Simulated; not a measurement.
# Pt2LaSi2, HSE06 with spin-orbit coupling: a self-consistent calculation at fixed positions

Program: an electronic-structure code (development build), plane waves with its own PAW datasets. The cell is a known structure type with other elements put in, then strained and with its atoms displaced. It was generated, and needn't be a real material.

## Input

Lengths are in Å, energies in eV and positions fractional. Keys for the starting density, mixing and convergence are left out.

```yaml
crystal:
  lattice:
    - [0.002999, 4.420406, -0.022208]
    - [4.275731, 0.002999, 0.047571]
    - [2.083145, 2.237949, -4.967928]
  atoms:
    - { symbol: Pt, position: [0.740297, 0.251032, 0.505731] }
    - { symbol: Pt, position: [0.254457, 0.736457, 0.514903] }
    - { symbol: La, position: [0.010425, 0.0053, 0.987754] }
    - { symbol: Si, position: [0.3849, 0.385217, 0.251054] }
    - { symbol: Si, position: [0.633489, 0.625217, 0.742955] }
kpoints:
  mp_grid: { grid: [3, 3, 2], shift: [0, 0, 0] }
magnetization:
  noncollinear: true
  spin_orbit: true
scf:
  occupations: { method: fermi_dirac, width: 0.0169 }
hamiltonian:
  pseudopotentials: { kind: paw_fr }
  xc: hse06
basis:
  ecutwfc: 420
```

## Result

The hybrid ran on the mesh above. Its free energy and density were then corrected to a 5×5×4 mesh, by adding the change that a PBE run showed between the two meshes.

- Free energy: -32604.8779 eV per cell, -6520.9756 eV per atom (its zero depends on the PAW datasets)
- Valence electrons: 55
- k-points at the start of the run: 10
- Spin: spinor wavefunctions, with every site's spin moment under 0.01 μB

Electrons near each atom are the smooth valence density's integral over a sphere (radii in Å: Pt 1.40, La 1.40, Si 1.40). The spheres may overlap, only waves up to 11 Å⁻¹ are summed, and the values aren't ionic charges.

| Atom | Electrons |
|---|---|
| Pt 1 | 17.19 |
| Pt 2 | 17.19 |
| La 3 | 8.15 |
| Si 4 | 3.54 |
| Si 5 | 3.69 |

Long-wave Fourier components of the smooth valence density, as its integral over the cell times exp(-iG·r), in electrons:

| h k l | d, Å | Re | Im |
|---|---|---|---|
| 0 0 1 | 4.979 | -22.5 | 2.50 |
| 1 0 1 | 4.056 | 5.27 | 0.08 |
| 1 0 0 | 4.025 | 1.96 | -0.25 |
| 0 1 0 | 3.961 | 1.82 | -0.15 |
| 0 1 1 | 3.897 | 3.71 | 0.28 |
| 1 1 1 | 3.075 | -16.0 | -0.06 |
| 1 -1 0 | 3.071 | -15.9 | 0.32 |
| 1 0 2 | 2.668 | 2.19 | 0.48 |
| 0 1 -1 | 2.651 | 5.42 | -0.24 |
| 1 0 -1 | 2.641 | 4.28 | -0.49 |
| 1 -1 1 | 2.641 | 21.9 | -1.52 |
| 1 1 0 | 2.627 | 21.9 | 0.76 |
| 1 1 2 | 2.606 | 21.5 | -1.20 |
| 0 1 2 | 2.594 | 4.03 | 0.34 |

This state isn't known to be the ground state.
